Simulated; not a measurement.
# ZrK2B2O6C, PBE: a self-consistent calculation at fixed positions

Program: an electronic-structure code (development build), plane waves with its own PAW datasets. The cell is a crystal's, with a point defect. It was generated, and needn't be a real material.

## Input

Lengths are in Å, energies in eV and positions fractional. Keys for the starting density, mixing and convergence are left out.

```yaml
crystal:
  lattice:
    - [2.628582, 4.596311, 0.040477]
    - [-2.715866, 4.646704, 0.000651]
    - [0.073114, -3.054759, 5.886588]
  atoms:
    - { symbol: Zr, position: [0.015408, 0.987077, 0.966867] }
    - { symbol: K, position: [0.2178, 0.213873, 0.616888] }
    - { symbol: K, position: [0.780492, 0.813766, 0.342307] }
    - { symbol: B, position: [0.419204, 0.399025, 0.213249] }
    - { symbol: B, position: [0.574326, 0.620853, 0.764411] }
    - { symbol: O, position: [0.275188, 0.257739, 0.223538] }
    - { symbol: O, position: [0.747316, 0.220535, 0.217575] }
    - { symbol: O, position: [0.258111, 0.664528, 0.187545] }
    - { symbol: O, position: [0.332977, 0.694763, 0.783887] }
    - { symbol: O, position: [0.735469, 0.724804, 0.779127] }
    - { symbol: O, position: [0.736029, 0.271021, 0.786391] }
    - { symbol: C, position: [0.462061, 0.455992, 0.061525] }
kpoints:
  mp_grid: { grid: [4, 4, 3], shift: [0.5, 0.0, 0.5] }
magnetization:
  spin_polarized: false
scf:
  occupations: { method: fermi_dirac }
  lower_state_search: "off"
hamiltonian:
  pseudopotentials: { kind: paw }
  xc: pbe
basis:
  ecutwfc: 420
```

## Result

- Free energy: -11225.7793 eV per cell, -935.4816 eV per atom (its zero depends on the PAW datasets)
- Energy extrapolated to zero smearing: -11225.7769 eV per cell
- Valence electrons: 76
- k-points at the start of the run: 24
- Spin: not polarised

Electrons near each atom are the smooth valence density's integral over a sphere (radii in Å: Zr 1.40, K 1.40, B 1.15, O 0.95, C 1.06). The spheres may overlap, only waves up to 11 Å⁻¹ are summed, and the values aren't ionic charges.

| Atom | Electrons |
|---|---|
| Zr 1 | 10.27 |
| K 2 | 7.91 |
| K 3 | 7.90 |
| B 4 | 6.47 |
| B 5 | 6.50 |
| O 6 | 5.89 |
| O 7 | 5.80 |
| O 8 | 6.18 |
| O 9 | 6.12 |
| O 10 | 6.05 |
| O 11 | 5.74 |
| C 12 | 4.80 |

Long-wave Fourier components of the smooth valence density, as its integral over the cell times exp(-iG·r), in electrons:

| h k l | d, Å | Re | Im |
|---|---|---|---|
| 0 0 1 | 5.900 | 11.5 | -0.18 |
| 0 1 0 | 4.501 | 0.98 | -1.76 |
| 1 1 -1 | 4.461 | 5.80 | 0.22 |
| 1 0 0 | 4.460 | -0.57 | -0.89 |
| 0 1 -1 | 4.141 | 4.97 | 1.44 |
| 1 1 0 | 4.111 | 10.3 | 4.38 |
| 1 0 -1 | 4.045 | 4.46 | -1.01 |
| 1 0 1 | 3.213 | -1.99 | -0.94 |
| 0 1 1 | 3.196 | -4.37 | 1.37 |
| 1 1 -2 | 3.181 | 1.02 | -2.51 |
| 0 0 2 | 2.950 | -20.5 | -0.80 |
| 0 1 -2 | 2.831 | 19.3 | -5.80 |
| 1 1 1 | 2.822 | 26.9 | 3.59 |
| 1 0 -2 | 2.779 | 22.0 | -7.42 |

This state isn't known to be the ground state.
